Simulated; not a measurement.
# Au2Bi4, r2SCAN: a self-consistent calculation at fixed positions

Program: an electronic-structure code (development build), plane waves with its own PAW datasets. The cell is disordered. It was generated, and needn't be a real material.

## Input

Lengths are in Å, energies in eV and positions fractional. Keys for the starting density, mixing and convergence are left out.

```yaml
crystal:
  lattice:
    - [7.523882, -0.34142, -0.256119]
    - [0.451863, 6.455416, -1.242309]
    - [1.001726, -0.373777, 7.263952]
  atoms:
    - { symbol: Au, position: [0.973801, 0.184164, 0.806069] }
    - { symbol: Au, position: [0.855115, 0.740914, 0.007634] }
    - { symbol: Bi, position: [0.459748, 0.132794, 0.934854] }
    - { symbol: Bi, position: [0.314988, 0.704221, 0.216202] }
    - { symbol: Bi, position: [0.72388, 0.738834, 0.515186] }
    - { symbol: Bi, position: [0.035133, 0.236227, 0.315563] }
kpoints:
  mp_grid: { grid: [3, 3, 3], shift: [0.0, 0.5, 0.0] }
magnetization:
  spin_polarized: false
scf:
  occupations: { method: fermi_dirac, width: 0.0953 }
  lower_state_search: "off"
hamiltonian:
  pseudopotentials: { kind: paw }
  xc: r2scan
basis:
  ecutwfc: 500
```

## Result

- Free energy: -75962.2038 eV per cell, -12660.3673 eV per atom (its zero depends on the PAW datasets)
- Energy extrapolated to zero smearing: -75962.0967 eV per cell
- Valence electrons: 98
- k-points at the start of the run: 14
- Spin: not polarised

Electrons near each atom are the smooth valence density's integral over a sphere (radii in Å: Au 1.40, Bi 1.40). The spheres may overlap, only waves up to 11 Å⁻¹ are summed, and the values aren't ionic charges.

| Atom | Electrons |
|---|---|
| Au 1 | 17.55 |
| Au 2 | 17.55 |
| Bi 3 | 12.53 |
| Bi 4 | 12.54 |
| Bi 5 | 12.54 |
| Bi 6 | 12.53 |

Long-wave Fourier components of the smooth valence density, as its integral over the cell times exp(-iG·r), in electrons:

| h k l | d, Å | Re | Im |
|---|---|---|---|
| 1 0 0 | 7.483 | 20.7 | 11.4 |
| 0 0 1 | 7.103 | 19.8 | -2.81 |
| 0 1 0 | 6.407 | 11.0 | 4.20 |
| 1 0 1 | 5.475 | -13.6 | 1.95 |
| 0 1 -1 | 5.423 | -9.08 | -13.3 |
| 1 1 0 | 5.008 | -15.3 | -13.4 |
| 1 0 -1 | 4.879 | 15.5 | -5.51 |
| 1 -1 0 | 4.737 | 16.3 | 13.8 |
| 1 -1 1 | 4.478 | -0.02 | -10.3 |
| 1 1 -1 | 4.309 | -3.79 | 20.9 |
| 0 1 1 | 4.289 | 23.2 | 9.36 |
| 1 1 1 | 3.906 | -4.92 | 10.1 |
| 2 0 0 | 3.741 | 11.0 | 22.3 |
| 1 -1 -1 | 3.561 | -8.56 | -20.9 |

This state isn't known to be the ground state.
